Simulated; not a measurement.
# Cu3Se3As, r2SCAN: a self-consistent calculation at fixed positions

Program: an electronic-structure code (development build), plane waves with its own PAW datasets. The cell is a known structure type with other elements put in, then strained and with its atoms displaced. It was generated, and needn't be a real material.

## Input

Lengths are in Å, energies in eV and positions fractional. Keys for the starting density, mixing and convergence are left out.

```yaml
crystal:
  lattice:
    - [4.322807, 2.510588, 2.089181]
    - [-4.330683, 2.530255, 2.081921]
    - [0.013094, -5.038233, 2.082396]
  atoms:
    - { symbol: Cu, position: [0.20267, 0.208834, 0.592386] }
    - { symbol: Cu, position: [0.598387, 0.21083, 0.206661] }
    - { symbol: Cu, position: [0.203458, 0.591553, 0.208641] }
    - { symbol: Se, position: [0.656352, 0.662258, 0.045894] }
    - { symbol: Se, position: [0.026709, 0.662761, 0.644461] }
    - { symbol: Se, position: [0.660335, 0.032331, 0.653375] }
    - { symbol: As, position: [0.753641, 0.739766, 0.7419] }
kpoints:
  mp_grid: { grid: [4, 4, 4], shift: [0.5, 0.5, 0.5] }
magnetization:
  spin_polarized: false
scf:
  occupations: { method: gaussian, width: 0.2095 }
  lower_state_search: "off"
hamiltonian:
  pseudopotentials: { kind: paw }
  xc: r2scan
basis:
  ecutwfc: 500
```

## Result

- Free energy: -41181.6355 eV per cell, -5883.0908 eV per atom (its zero depends on the PAW datasets)
- Energy extrapolated to zero smearing: -41181.6086 eV per cell
- Valence electrons: 120
- k-points at the start of the run: 32
- Spin: not polarised

Electrons near each atom are the smooth valence density's integral over a sphere (radii in Å: Cu 1.40, Se 1.40, As 1.40). The spheres may overlap, only waves up to 11 Å⁻¹ are summed, and the values aren't ionic charges.

| Atom | Electrons |
|---|---|
| Cu 1 | 17.99 |
| Cu 2 | 18.02 |
| Cu 3 | 18.02 |
| Se 4 | 15.45 |
| Se 5 | 16.05 |
| Se 6 | 15.60 |
| As 7 | 16.34 |

Long-wave Fourier components of the smooth valence density, as its integral over the cell times exp(-iG·r), in electrons:

| h k l | d, Å | Re | Im |
|---|---|---|---|
| 0 0 1 | 4.816 | -8.94 | 6.98 |
| 0 1 0 | 4.807 | -7.40 | 9.17 |
| 1 0 0 | 4.806 | -5.04 | 10.3 |
| 0 1 -1 | 4.363 | -2.16 | -2.11 |
| 1 0 -1 | 4.346 | -3.64 | -1.21 |
| 1 -1 0 | 4.327 | -1.21 | -0.40 |
| 1 1 -1 | 3.236 | 1.92 | 23.6 |
| 1 -1 1 | 3.225 | 1.61 | 25.5 |
| 1 -1 -1 | 3.212 | 0.11 | -24.6 |
| 1 1 0 | 2.890 | -24.9 | 29.4 |
| 1 0 1 | 2.889 | -25.5 | 29.2 |
| 0 1 1 | 2.884 | -23.9 | 29.1 |
| 0 1 -2 | 2.599 | 5.94 | -3.18 |
| 0 2 -1 | 2.595 | 7.54 | 4.01 |

This state isn't known to be the ground state.
